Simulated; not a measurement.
# Re2Ti2, a composed functional: a self-consistent calculation at fixed positions

Program: an electronic-structure code (development build), plane waves with its own PAW datasets. The cell is strained, with displaced atoms. It was generated, and needn't be a real material.

## Input

Lengths are in Å, energies in eV and positions fractional. Keys for the starting density, mixing and convergence are left out.

```yaml
crystal:
  lattice:
    - [6.090784, -0.232963, -0.033549]
    - [-0.116482, 3.244909, 0.105735]
    - [-0.016774, 0.105735, 3.093964]
  atoms:
    - { symbol: Re, position: [0.001875, 0.966837, 0.992117], spin: 2.0 }
    - { symbol: Re, position: [0.501836, 0.961593, 0.051623], spin: 2.0 }
    - { symbol: Ti, position: [0.241031, 0.466174, 0.532291], spin: 1.0 }
    - { symbol: Ti, position: [0.718763, 0.520241, 0.523113], spin: 1.0 }
kpoints:
  mp_grid: { grid: [3, 6, 6], shift: [0, 0, 0] }
magnetization:
  spin_polarized: true
scf:
  occupations: { method: fermi_dirac }
hamiltonian:
  pseudopotentials: { kind: paw }
  xc: { preset: r2scan0, exx: 0.177 }
basis:
  ecutwfc: 500
```

## Result

- Free energy: -26763.4312 eV per cell, -6690.8578 eV per atom (its zero depends on the PAW datasets)
- Energy extrapolated to zero smearing: -26763.4086 eV per cell
- Valence electrons: 54
- k-points at the start of the run: 56
- Spin: collinear, with every site's spin moment under 0.01 μB

Electrons near each atom are the smooth valence density's integral over a sphere (radii in Å: Re 1.40, Ti 1.40). The spheres may overlap, only waves up to 11 Å⁻¹ are summed, and the values aren't ionic charges.

| Atom | Electrons |
|---|---|
| Re 1 | 13.75 |
| Re 2 | 13.89 |
| Ti 3 | 11.29 |
| Ti 4 | 11.36 |

Long-wave Fourier components of the smooth valence density, as its integral over the cell times exp(-iG·r), in electrons:

| h k l | d, Å | Re | Im |
|---|---|---|---|
| 1 0 0 | 6.078 | -1.46 | -0.18 |
| 0 1 0 | 3.233 | 2.18 | 3.35 |
| 0 0 1 | 3.089 | 1.93 | 0.27 |
| 2 0 0 | 3.039 | 2.63 | -4.07 |
| 1 -1 0 | 2.945 | 3.48 | 0.56 |
| 1 1 0 | 2.771 | -1.30 | -0.51 |
| 1 0 -1 | 2.762 | 0.88 | -2.64 |
| 1 0 1 | 2.746 | 1.74 | 2.69 |
| 0 1 1 | 2.311 | 22.5 | -0.47 |
| 2 -1 0 | 2.300 | 21.7 | -0.62 |
| 1 -1 -1 | 2.203 | -2.36 | -2.39 |
| 2 0 -1 | 2.174 | 19.7 | 5.49 |
| 0 1 -1 | 2.163 | 19.4 | 5.77 |
| 2 0 1 | 2.159 | 20.3 | -0.83 |

This state isn't known to be the ground state.
